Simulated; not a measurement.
# Y2Cl2O4H4, PBE: a self-consistent calculation at fixed positions

Program: an electronic-structure code (development build), plane waves with its own PAW datasets. The cell is a known structure type with other elements put in, then strained and with its atoms displaced. It was generated, and needn't be a real material.

## Input

Lengths are in Å, energies in eV and positions fractional. Keys for the starting density, mixing and convergence are left out.

```yaml
crystal:
  lattice:
    - [6.206463, 0.044665, -0.028906]
    - [0.02604, 3.689026, -0.021102]
    - [-1.96722, -0.050793, 6.460298]
  atoms:
    - { symbol: "Y", position: [0.306185, 0.283607, 0.123073] }
    - { symbol: "Y", position: [0.727742, 0.73169, 0.906935] }
    - { symbol: Cl, position: [0.233696, 0.69785, 0.426152] }
    - { symbol: Cl, position: [0.755857, 0.261258, 0.559024] }
    - { symbol: O, position: [0.081297, 0.79174, 0.875485] }
    - { symbol: O, position: [0.862244, 0.231879, 0.099598] }
    - { symbol: H, position: [0.128609, 0.7777, 0.788649] }
    - { symbol: H, position: [0.865967, 0.25384, 0.22377] }
    - { symbol: O, position: [0.544083, 0.748326, 0.160002] }
    - { symbol: O, position: [0.450811, 0.241361, 0.852786] }
    - { symbol: H, position: [0.660773, 0.770971, 0.307309] }
    - { symbol: H, position: [0.342525, 0.245343, 0.689025] }
kpoints:
  mp_grid: { grid: [3, 5, 3], shift: [0.0, 0.0, 0.0] }
magnetization:
  spin_polarized: false
scf:
  occupations: { method: fermi_dirac }
  lower_state_search: "off"
hamiltonian:
  pseudopotentials: { kind: paw }
  xc: pbe
basis:
  ecutwfc: 420
```

## Result

- Free energy: -12200.3693 eV per cell, -1016.6974 eV per atom (its zero depends on the PAW datasets)
- Energy extrapolated to zero smearing: -12200.3693 eV per cell
- Valence electrons: 64
- k-points at the start of the run: 23
- Spin: not polarised

Electrons near each atom are the smooth valence density's integral over a sphere (radii in Å: Y 1.40, Cl 1.28, O 0.95, H 0.66). The spheres may overlap, only waves up to 11 Å⁻¹ are summed, and the values aren't ionic charges.

| Atom | Electrons |
|---|---|
| Y 1 | 8.80 |
| Y 2 | 8.87 |
| Cl 3 | 6.25 |
| Cl 4 | 6.23 |
| O 5 | 6.10 |
| O 6 | 6.03 |
| H 7 | 1.92 |
| H 8 | 1.48 |
| O 9 | 5.85 |
| O 10 | 5.76 |
| H 11 | 0.86 |
| H 12 | 0.75 |

Long-wave Fourier components of the smooth valence density, as its integral over the cell times exp(-iG·r), in electrons:

| h k l | d, Å | Re | Im |
|---|---|---|---|
| 0 0 1 | 6.451 | 17.6 | -1.36 |
| 1 0 0 | 5.929 | -5.29 | 1.90 |
| 1 0 -1 | 5.197 | 2.15 | -0.52 |
| 1 0 1 | 3.836 | -5.64 | 4.43 |
| 0 1 0 | 3.689 | -1.56 | -0.26 |
| 1 0 -2 | 3.268 | 0.38 | 1.04 |
| 0 0 2 | 3.225 | 4.09 | 0.68 |
| 0 1 -1 | 3.218 | 3.61 | -1.56 |
| 0 1 1 | 3.187 | -0.66 | 2.05 |
| 1 1 0 | 3.146 | 1.51 | 3.34 |
| 1 -1 0 | 3.118 | 1.70 | -1.15 |
| 2 0 -1 | 3.058 | 0.65 | 0.59 |
| 1 1 -1 | 3.034 | -0.91 | 0.44 |
| 1 -1 -1 | 2.983 | -1.47 | -2.36 |

This state isn't known to be the ground state.
